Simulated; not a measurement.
# Nd2S2P, PBE: a self-consistent calculation at fixed positions

Program: an electronic-structure code (development build), plane waves with its own PAW datasets. The cell is a known structure type with other elements put in, then strained and with its atoms displaced. It was generated, and needn't be a real material.

## Input

Lengths are in Å, energies in eV and positions fractional. Keys for the starting density, mixing and convergence are left out.

```yaml
crystal:
  lattice:
    - [4.50909, -0.01866, -0.080123]
    - [-2.270705, 3.875481, 0.125892]
    - [-0.133731, 0.165419, 7.152877]
  atoms:
    - { symbol: Nd, position: [0.306918, 0.658821, 0.279583] }
    - { symbol: Nd, position: [0.636069, 0.327037, 0.754233] }
    - { symbol: S, position: [0.331397, 0.622846, 0.634209] }
    - { symbol: S, position: [0.68231, 0.431338, 0.365524] }
    - { symbol: P, position: [0.955093, 0.991658, 0.010363] }
kpoints:
  mp_grid: { grid: [5, 5, 3], shift: [0.5, 0.0, 0.0] }
magnetization:
  spin_polarized: false
scf:
  occupations: { method: fermi_dirac }
  lower_state_search: "off"
hamiltonian:
  pseudopotentials: { kind: paw }
  xc: pbe
basis:
  ecutwfc: 420
```

## Result

- Free energy: -17225.5345 eV per cell, -3445.1069 eV per atom (its zero depends on the PAW datasets)
- Energy extrapolated to zero smearing: -17224.9986 eV per cell
- Valence electrons: 45
- k-points at the start of the run: 38
- Spin: not polarised

Electrons near each atom are the smooth valence density's integral over a sphere (radii in Å: Nd 1.40, S 1.32, P 1.39). The spheres may overlap, only waves up to 11 Å⁻¹ are summed, and the values aren't ionic charges.

| Atom | Electrons |
|---|---|
| Nd 1 | 11.70 |
| Nd 2 | 11.56 |
| S 3 | 5.55 |
| S 4 | 5.55 |
| P 5 | 4.24 |

Long-wave Fourier components of the smooth valence density, as its integral over the cell times exp(-iG·r), in electrons:

| h k l | d, Å | Re | Im |
|---|---|---|---|
| 0 0 1 | 7.144 | -4.55 | -0.09 |
| 1 -1 0 | 3.905 | -6.45 | -0.56 |
| 1 0 0 | 3.881 | -9.31 | -0.64 |
| 0 1 0 | 3.863 | -11.9 | 0.83 |
| 0 0 2 | 3.572 | -13.6 | 3.00 |
| 1 -1 -1 | 3.507 | -4.70 | -1.70 |
| 0 1 1 | 3.464 | 17.1 | -1.02 |
| 1 0 -1 | 3.422 | 12.9 | 4.74 |
| 1 0 1 | 3.398 | -3.73 | -0.66 |
| 1 -1 1 | 3.351 | 11.6 | 0.24 |
| 0 1 -1 | 3.336 | -3.67 | -2.64 |
| 1 -1 -2 | 2.710 | 3.62 | 2.36 |
| 0 1 2 | 2.684 | 8.06 | -1.26 |
| 1 0 -2 | 2.639 | 8.73 | 1.79 |

This state isn't known to be the ground state.
